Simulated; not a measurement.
# Tl4O6C2, a composed functional: a self-consistent calculation at fixed positions

Program: an electronic-structure code (development build), plane waves with its own PAW datasets. The cell is strained, with displaced atoms. It was generated, and needn't be a real material.

## Input

Lengths are in Å, energies in eV and positions fractional. Keys for the starting density, mixing and convergence are left out.

```yaml
crystal:
  lattice:
    - [0.024769, 4.910394, -0.090873]
    - [5.791428, -2.426292, 0.213398]
    - [-2.270148, 2.552295, -6.266052]
  atoms:
    - { symbol: Tl, position: [0.061355, 0.838506, 0.702291] }
    - { symbol: Tl, position: [0.933022, 0.167597, 0.296138] }
    - { symbol: Tl, position: [0.353752, 0.478256, 0.740549] }
    - { symbol: Tl, position: [0.63329, 0.539595, 0.257612] }
    - { symbol: O, position: [0.383767, 0.186483, 0.985775] }
    - { symbol: O, position: [0.17944, 0.78551, 0.997841] }
    - { symbol: O, position: [0.621991, 0.791692, 0.998259] }
    - { symbol: O, position: [0.809217, 0.179498, 0.004114] }
    - { symbol: O, position: [0.66001, 0.997811, 0.697319] }
    - { symbol: O, position: [0.350054, 0.014092, 0.311778] }
    - { symbol: C, position: [0.602588, 0.141168, 0.930874] }
    - { symbol: C, position: [0.353211, 0.864763, 0.120527] }
kpoints:
  mp_grid: { grid: [4, 4, 3], shift: [0.5, 0.0, 0.5] }
magnetization:
  spin_polarized: false
scf:
  occupations: { method: methfessel_paxton, width: 0.1931 }
  lower_state_search: "off"
hamiltonian:
  pseudopotentials: { kind: paw }
  xc:
    exchange: { pbe: { weight: 1.0, kappa: 0.648, mu: 0.2427 } }
    correlation: lda
basis:
  ecutwfc: 420
```

## Result

- Free energy: -50241.4289 eV per cell, -4186.7857 eV per atom (its zero depends on the PAW datasets)
- Energy extrapolated to zero smearing: -50241.4289 eV per cell
- Valence electrons: 96
- k-points at the start of the run: 24
- Spin: not polarised

Electrons near each atom are the smooth valence density's integral over a sphere (radii in Å: Tl 1.40, O 0.95, C 1.06). The spheres may overlap, only waves up to 11 Å⁻¹ are summed, and the values aren't ionic charges.

| Atom | Electrons |
|---|---|
| Tl 1 | 11.26 |
| Tl 2 | 11.27 |
| Tl 3 | 11.36 |
| Tl 4 | 11.28 |
| O 5 | 6.34 |
| O 6 | 6.09 |
| O 7 | 5.89 |
| O 8 | 6.16 |
| O 9 | 5.77 |
| O 10 | 6.00 |
| C 11 | 6.82 |
| C 12 | 5.96 |

Long-wave Fourier components of the smooth valence density, as the integral over the cell of the density times exp(-iG·r), in electrons:

| h k l | d, Å | Re | Im |
|---|---|---|---|
| 0 0 1 | 6.149 | 16.2 | -0.16 |
| 0 1 0 | 5.390 | 12.7 | 1.09 |
| 0 1 -1 | 5.101 | 15.0 | 0.47 |
| 1 -1 1 | 4.438 | -9.36 | -0.02 |
| 1 0 0 | 4.407 | -8.18 | -0.15 |
| 1 0 1 | 4.072 | 2.06 | 1.09 |
| 1 -1 0 | 3.941 | 2.03 | 0.89 |
| 0 1 1 | 3.465 | -4.55 | 0.31 |
| 1 -1 2 | 3.333 | -15.2 | -1.26 |
| 0 1 -2 | 3.239 | -2.37 | -0.96 |
| 1 0 -1 | 3.235 | -15.8 | -0.01 |
| 0 0 2 | 3.074 | -13.0 | 0.21 |
| 1 1 0 | 3.051 | 13.9 | 1.24 |
| 1 -2 1 | 3.014 | 13.5 | 2.17 |

This state isn't known to be the ground state.
